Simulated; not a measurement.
# Ge2S2La2, r2SCAN: a self-consistent calculation at fixed positions

Program: an electronic-structure code (development build), plane waves with its own PAW datasets. The cell is a known structure type with other elements put in, at an estimated volume. It was generated, and needn't be a real material.

## Input

Lengths are in Å, energies in eV and positions fractional. Keys for the starting density, mixing and convergence are left out.

```yaml
crystal:
  lattice:
    - [3.959972, 0.0, 0.0]
    - [0.0, 3.959972, 0.0]
    - [0.0, 0.0, 8.629606]
  atoms:
    - { symbol: Ge, position: [0.0, 0.5, 0.632] }
    - { symbol: Ge, position: [0.5, 0.0, 0.368] }
    - { symbol: S, position: [0.0, 0.0, 0.0] }
    - { symbol: S, position: [0.5, 0.5, 0.0] }
    - { symbol: La, position: [0.0, 0.5, 0.2888] }
    - { symbol: La, position: [0.5, 0.0, 0.7112] }
kpoints:
  mp_grid: { grid: [5, 5, 2], shift: [0.0, 0.0, 0.0] }
magnetization:
  spin_polarized: false
scf:
  occupations: { method: fermi_dirac, width: 0.0707 }
  lower_state_search: "off"
hamiltonian:
  pseudopotentials: { kind: paw }
  xc: r2scan
basis:
  ecutwfc: 500
```

## Result

- Free energy: -22949.7464 eV per cell, -3824.9577 eV per atom (its zero depends on the PAW datasets)
- Energy extrapolated to zero smearing: -22949.7207 eV per cell
- Valence electrons: 62
- k-points at the start of the run: 12
- Spin: not polarised

Electrons near each atom are the smooth valence density's integral over a sphere (radii in Å: Ge 1.40, S 1.32, La 1.40). The spheres may overlap, only waves up to 11 Å⁻¹ are summed, and the values aren't ionic charges.

| Atom | Electrons |
|---|---|
| Ge 1 | 13.03 |
| Ge 2 | 13.03 |
| S 3 | 5.11 |
| S 4 | 5.11 |
| La 5 | 8.30 |
| La 6 | 8.30 |

Long-wave Fourier components of the smooth valence density, as its integral over the cell times exp(-iG·r), in electrons:

| h k l | d, Å | Re | Im |
|---|---|---|---|
| 0 0 1 | 8.630 | -11.7 | 0.00 |
| 0 0 2 | 4.315 | -5.27 | 0.00 |
| 0 1 1 | 3.599 | 0.00 | -5.57 |
| 0 1 -1 | 3.599 | 0.00 | 5.57 |
| 1 0 1 | 3.599 | 0.00 | 5.57 |
| 1 0 -1 | 3.599 | 0.00 | -5.57 |
| 0 1 2 | 2.917 | 0.00 | 15.4 |
| 0 1 -2 | 2.917 | 0.00 | -15.4 |
| 1 0 2 | 2.917 | 0.00 | -15.4 |
| 1 0 -2 | 2.917 | 0.00 | 15.4 |
| 0 0 3 | 2.877 | 24.7 | 0.00 |
| 1 1 0 | 2.800 | -20.9 | 0.00 |
| 1 -1 0 | 2.800 | -20.9 | 0.00 |
| 1 1 1 | 2.663 | 17.7 | 0.00 |

This state isn't known to be the ground state.
